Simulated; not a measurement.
# Ho6P8, r2SCAN: a self-consistent calculation at fixed positions

Program: an electronic-structure code (development build), plane waves with its own PAW datasets. The cell is disordered. It was generated, and needn't be a real material.

## Input

Lengths are in Å, energies in eV and positions fractional. Keys for the starting density, mixing and convergence are left out.

```yaml
crystal:
  lattice:
    - [6.176144, -0.262594, 0.309911]
    - [0.467632, 7.197023, -0.25561]
    - [-1.297223, -1.706518, 6.720123]
  atoms:
    - { symbol: Ho, position: [0.417865, 0.966482, 0.653465] }
    - { symbol: Ho, position: [0.436927, 0.296441, 0.094484] }
    - { symbol: Ho, position: [0.012471, 0.775231, 0.26969] }
    - { symbol: Ho, position: [0.998239, 0.018933, 0.943655] }
    - { symbol: Ho, position: [0.364301, 0.677687, 0.930981] }
    - { symbol: Ho, position: [0.793439, 0.624214, 0.605104] }
    - { symbol: P, position: [0.129215, 0.273179, 0.743609] }
    - { symbol: P, position: [0.250815, 0.582822, 0.514593] }
    - { symbol: P, position: [0.388674, 0.999662, 0.267153] }
    - { symbol: P, position: [0.707012, 0.301847, 0.799679] }
    - { symbol: P, position: [0.874523, 0.393403, 0.12099] }
    - { symbol: P, position: [0.830239, 0.043235, 0.571058] }
    - { symbol: P, position: [0.756527, 0.101341, 0.271504] }
    - { symbol: P, position: [0.04168, 0.306884, 0.430511] }
kpoints:
  mp_grid: { grid: [3, 3, 3], shift: [0.5, 0.5, 0.5] }
magnetization:
  spin_polarized: false
scf:
  occupations: { method: fermi_dirac }
  lower_state_search: standard
hamiltonian:
  pseudopotentials: { kind: paw }
  xc: r2scan
basis:
  ecutwfc: 500
```

## Result

- Free energy: -74047.3259 eV per cell, -5289.0947 eV per atom (its zero depends on the PAW datasets)
- Energy extrapolated to zero smearing: -74046.2219 eV per cell
- Valence electrons: 166
- k-points at the start of the run: 14
- Spin: not polarised

Electrons near each atom are the smooth valence density's integral over a sphere (radii in Å: Ho 1.40, P 1.39). The spheres may overlap, only waves up to 11 Å⁻¹ are summed, and the values aren't ionic charges.

| Atom | Electrons |
|---|---|
| Ho 1 | 19.07 |
| Ho 2 | 19.04 |
| Ho 3 | 19.07 |
| Ho 4 | 19.10 |
| Ho 5 | 18.97 |
| Ho 6 | 18.92 |
| P 7 | 4.67 |
| P 8 | 4.64 |
| P 9 | 4.61 |
| P 10 | 4.71 |
| P 11 | 4.69 |
| P 12 | 4.93 |
| P 13 | 4.86 |
| P 14 | 4.82 |

Long-wave Fourier components of the smooth valence density, as its integral over the cell times exp(-iG·r), in electrons:

| h k l | d, Å | Re | Im |
|---|---|---|---|
| 0 1 0 | 6.912 | 14.4 | 16.6 |
| 0 0 1 | 6.704 | 14.1 | 9.69 |
| 1 0 0 | 6.140 | 3.86 | -10.1 |
| 0 1 -1 | 5.697 | 9.88 | -21.2 |
| 1 0 -1 | 4.839 | -5.22 | -6.06 |
| 1 -1 0 | 4.628 | 4.71 | -22.0 |
| 1 1 0 | 4.554 | 9.62 | 5.16 |
| 1 1 -1 | 4.384 | 5.84 | 20.6 |
| 1 0 1 | 4.270 | -8.64 | -34.4 |
| 0 1 1 | 4.243 | -3.47 | -9.80 |
| 1 -1 1 | 3.996 | 0.85 | 6.13 |
| 1 -1 -1 | 3.646 | 35.0 | 18.5 |
| 0 2 -1 | 3.509 | -31.3 | -22.9 |
| 0 2 0 | 3.456 | -6.51 | -10.6 |

This state isn't known to be the ground state.
